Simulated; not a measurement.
# HgBe2Os6, r2SCAN: a self-consistent calculation at fixed positions

Program: an electronic-structure code (development build), plane waves with its own PAW datasets. The cell is a known structure type with other elements put in, at an estimated volume. It was generated, and needn't be a real material.

## Input

Lengths are in Å, energies in eV and positions fractional. Keys for the starting density, mixing and convergence are left out.

```yaml
crystal:
  lattice:
    - [5.030966, 0.0, 0.0]
    - [-2.515483, 4.356948, 0.0]
    - [0.0, 0.0, 5.171101]
  atoms:
    - { symbol: Hg, position: [0.0, 0.0, 0.0] }
    - { symbol: Be, position: [0.3333, 0.6667, 0.5] }
    - { symbol: Be, position: [0.6667, 0.3333, 0.5] }
    - { symbol: Os, position: [0.38, 0.0, 0.2955] }
    - { symbol: Os, position: [0.0, 0.38, 0.2955] }
    - { symbol: Os, position: [0.62, 0.62, 0.2955] }
    - { symbol: Os, position: [0.0, 0.62, 0.7045] }
    - { symbol: Os, position: [0.62, 0.0, 0.7045] }
    - { symbol: Os, position: [0.38, 0.38, 0.7045] }
kpoints:
  mp_grid: { grid: [4, 4, 4], shift: [0.0, 0.0, 0.5] }
magnetization:
  spin_polarized: false
scf:
  occupations: { method: cold, width: 0.0333 }
  lower_state_search: "off"
hamiltonian:
  pseudopotentials: { kind: paw }
  xc: r2scan
basis:
  ecutwfc: 500
```

## Result

- Free energy: -82378.6541 eV per cell, -9153.1838 eV per atom (its zero depends on the PAW datasets)
- Energy extrapolated to zero smearing: -82378.6539 eV per cell
- Valence electrons: 120
- k-points at the start of the run: 20
- Spin: not polarised

Electrons near each atom are the smooth valence density's integral over a sphere (radii in Å: Hg 1.40, Be 1.31, Os 1.40). The spheres may overlap, only waves up to 11 Å⁻¹ are summed, and the values aren't ionic charges.

| Atom | Electrons |
|---|---|
| Hg 1 | 19.62 |
| Be 2 | 7.64 |
| Be 3 | 7.64 |
| Os 4 | 15.57 |
| Os 5 | 15.57 |
| Os 6 | 15.57 |
| Os 7 | 15.57 |
| Os 8 | 15.57 |
| Os 9 | 15.57 |

Long-wave Fourier components of the smooth valence density, as its integral over the cell times exp(-iG·r), in electrons:

| h k l | d, Å | Re | Im |
|---|---|---|---|
| 0 0 1 | 5.171 | -8.28 | 0.00 |
| 0 1 0 | 4.357 | 3.29 | 0.00 |
| 1 0 0 | 4.357 | 3.29 | 0.00 |
| 1 -1 0 | 4.357 | 3.29 | 0.00 |
| 0 1 1 | 3.332 | 17.0 | 0.00 |
| 0 1 -1 | 3.332 | 17.0 | 0.00 |
| 1 0 1 | 3.332 | 17.0 | 0.00 |
| 1 0 -1 | 3.332 | 17.0 | 0.00 |
| 1 -1 1 | 3.332 | 17.0 | 0.00 |
| 1 -1 -1 | 3.332 | 17.0 | 0.00 |
| 0 0 2 | 2.586 | -26.5 | 0.00 |
| 1 1 0 | 2.515 | -8.95 | 0.00 |
| 1 -2 0 | 2.515 | -8.95 | 0.00 |
| 2 -1 0 | 2.515 | -8.95 | 0.00 |

This state isn't known to be the ground state.
